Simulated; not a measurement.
# PAs2S6K2, a composed functional: a self-consistent calculation at fixed positions

Program: an electronic-structure code (development build), plane waves with its own PAW datasets. The cell is a known structure type with other elements put in, then strained and with its atoms displaced. It was generated, and needn't be a real material.

## Input

Lengths are in Å, energies in eV and positions fractional. Keys for the starting density, mixing and convergence are left out.

```yaml
crystal:
  lattice:
    - [3.433757, 5.877065, -0.080268]
    - [-3.271409, 5.783333, -0.033461]
    - [-0.0502, -0.070422, 7.371632]
  atoms:
    - { symbol: P, position: [0.010863, 0.948436, 0.983548] }
    - { symbol: As, position: [0.369779, 0.351572, 0.048625] }
    - { symbol: As, position: [0.615142, 0.682431, 0.917383] }
    - { symbol: S, position: [0.112006, 0.23478, 0.185489] }
    - { symbol: S, position: [0.639945, 0.121591, 0.200597] }
    - { symbol: S, position: [0.217558, 0.644975, 0.208795] }
    - { symbol: S, position: [0.942075, 0.723983, 0.737886] }
    - { symbol: S, position: [0.363285, 0.870938, 0.773541] }
    - { symbol: S, position: [0.74989, 0.370574, 0.771218] }
    - { symbol: K, position: [0.325777, 0.356636, 0.608987] }
    - { symbol: K, position: [0.687209, 0.691403, 0.414204] }
kpoints:
  mp_grid: { grid: [3, 3, 3], shift: [0.0, 0.5, 0.5] }
magnetization:
  spin_polarized: false
scf:
  occupations: { method: fermi_dirac }
  lower_state_search: "off"
hamiltonian:
  pseudopotentials: { kind: paw }
  xc: { exchange: pbe, correlation: lyp }
basis:
  ecutwfc: 420
```

## Result

- Free energy: -18966.5068 eV per cell, -1724.2279 eV per atom (its zero depends on the PAW datasets)
- Energy extrapolated to zero smearing: -18966.4190 eV per cell
- Valence electrons: 89
- k-points at the start of the run: 14
- Spin: not polarised

Electrons near each atom are the smooth valence density's integral over a sphere (radii in Å: P 1.39, As 1.40, S 1.32, K 1.40). The spheres may overlap, only waves up to 11 Å⁻¹ are summed, and the values aren't ionic charges.

| Atom | Electrons |
|---|---|
| P 1 | 3.96 |
| As 2 | 14.58 |
| As 3 | 14.78 |
| S 4 | 5.12 |
| S 5 | 5.48 |
| S 6 | 5.47 |
| S 7 | 5.19 |
| S 8 | 5.83 |
| S 9 | 5.41 |
| K 10 | 7.88 |
| K 11 | 7.83 |

Long-wave Fourier components of the smooth valence density, as its integral over the cell times exp(-iG·r), in electrons:

| h k l | d, Å | Re | Im |
|---|---|---|---|
| 0 0 1 | 7.370 | 22.4 | 4.85 |
| 1 0 0 | 5.881 | -18.4 | -2.06 |
| 1 1 0 | 5.828 | -8.83 | 3.41 |
| 0 1 0 | 5.742 | -16.8 | 3.99 |
| 1 0 -1 | 4.646 | -2.67 | -1.22 |
| 1 1 -1 | 4.614 | -6.00 | 0.12 |
| 1 0 1 | 4.550 | -14.1 | -5.86 |
| 0 1 1 | 4.534 | -12.4 | -4.98 |
| 1 1 1 | 4.530 | 14.5 | 1.31 |
| 0 1 -1 | 4.525 | 6.88 | 0.94 |
| 0 0 2 | 3.685 | 2.56 | -1.78 |
| 2 1 0 | 3.402 | 25.0 | -0.35 |
| 1 -1 0 | 3.351 | 24.6 | 2.17 |
| 1 2 0 | 3.322 | 25.5 | -6.36 |

This state isn't known to be the ground state.
